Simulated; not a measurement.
# Ga2O3B, PBE: a self-consistent calculation at fixed positions

Program: an electronic-structure code (development build), plane waves with its own PAW datasets. The cell is a crystal's, with a point defect. It was generated, and needn't be a real material.

## Input

Lengths are in Å, energies in eV and positions fractional. Keys for the starting density, mixing and convergence are left out.

```yaml
crystal:
  lattice:
    - [4.435662, -0.005251, 0.004421]
    - [-0.005251, 4.430481, -0.009874]
    - [0.002975, -0.006646, 2.98294]
  atoms:
    - { symbol: Ga, position: [0.998448, 0.991357, 0.043862] }
    - { symbol: Ga, position: [0.508923, 0.521354, 0.509792] }
    - { symbol: O, position: [0.323153, 0.317245, 0.97518] }
    - { symbol: O, position: [0.202535, 0.796893, 0.51456] }
    - { symbol: B, position: [0.702621, 0.692353, 0.002471] }
    - { symbol: O, position: [0.800245, 0.22316, 0.486342] }
kpoints:
  mp_grid: { grid: [4, 4, 6], shift: [0.0, 0.5, 0.0] }
magnetization:
  spin_polarized: false
scf:
  occupations: { method: cold, width: 0.0998 }
  lower_state_search: "off"
hamiltonian:
  pseudopotentials: { kind: paw }
  xc: pbe
basis:
  ecutwfc: 420
```

## Result

- Free energy: -9416.8328 eV per cell, -1569.4721 eV per atom (its zero depends on the PAW datasets)
- Energy extrapolated to zero smearing: -9416.8327 eV per cell
- Valence electrons: 47
- k-points at the start of the run: 48
- Spin: not polarised

Electrons near each atom are the smooth valence density's integral over a sphere (radii in Å: Ga 1.40, O 0.95, B 1.15). The spheres may overlap, only waves up to 11 Å⁻¹ are summed, and the values aren't ionic charges.

| Atom | Electrons |
|---|---|
| Ga 1 | 13.12 |
| Ga 2 | 13.92 |
| O 3 | 5.69 |
| O 4 | 5.73 |
| B 5 | 2.94 |
| O 6 | 5.69 |

Long-wave Fourier components of the smooth valence density, as its integral over the cell times exp(-iG·r), in electrons:

| h k l | d, Å | Re | Im |
|---|---|---|---|
| 1 0 0 | 4.436 | 0.24 | -2.10 |
| 0 1 0 | 4.430 | -0.39 | -1.07 |
| 1 -1 0 | 3.138 | 16.5 | -0.36 |
| 1 1 0 | 3.131 | 23.2 | 0.99 |
| 0 0 1 | 2.983 | -3.61 | -1.19 |
| 0 1 -1 | 2.479 | 12.2 | -0.32 |
| 1 0 1 | 2.478 | 12.8 | -5.90 |
| 1 0 -1 | 2.473 | 10.3 | 0.02 |
| 0 1 1 | 2.469 | 12.1 | -6.09 |
| 2 0 0 | 2.218 | 6.71 | 1.65 |
| 0 2 0 | 2.215 | 5.78 | 1.66 |
| 1 -1 1 | 2.167 | 9.67 | -1.77 |
| 1 1 -1 | 2.162 | -9.02 | 6.59 |
| 1 1 1 | 2.158 | -9.44 | 2.85 |

This state isn't known to be the ground state.
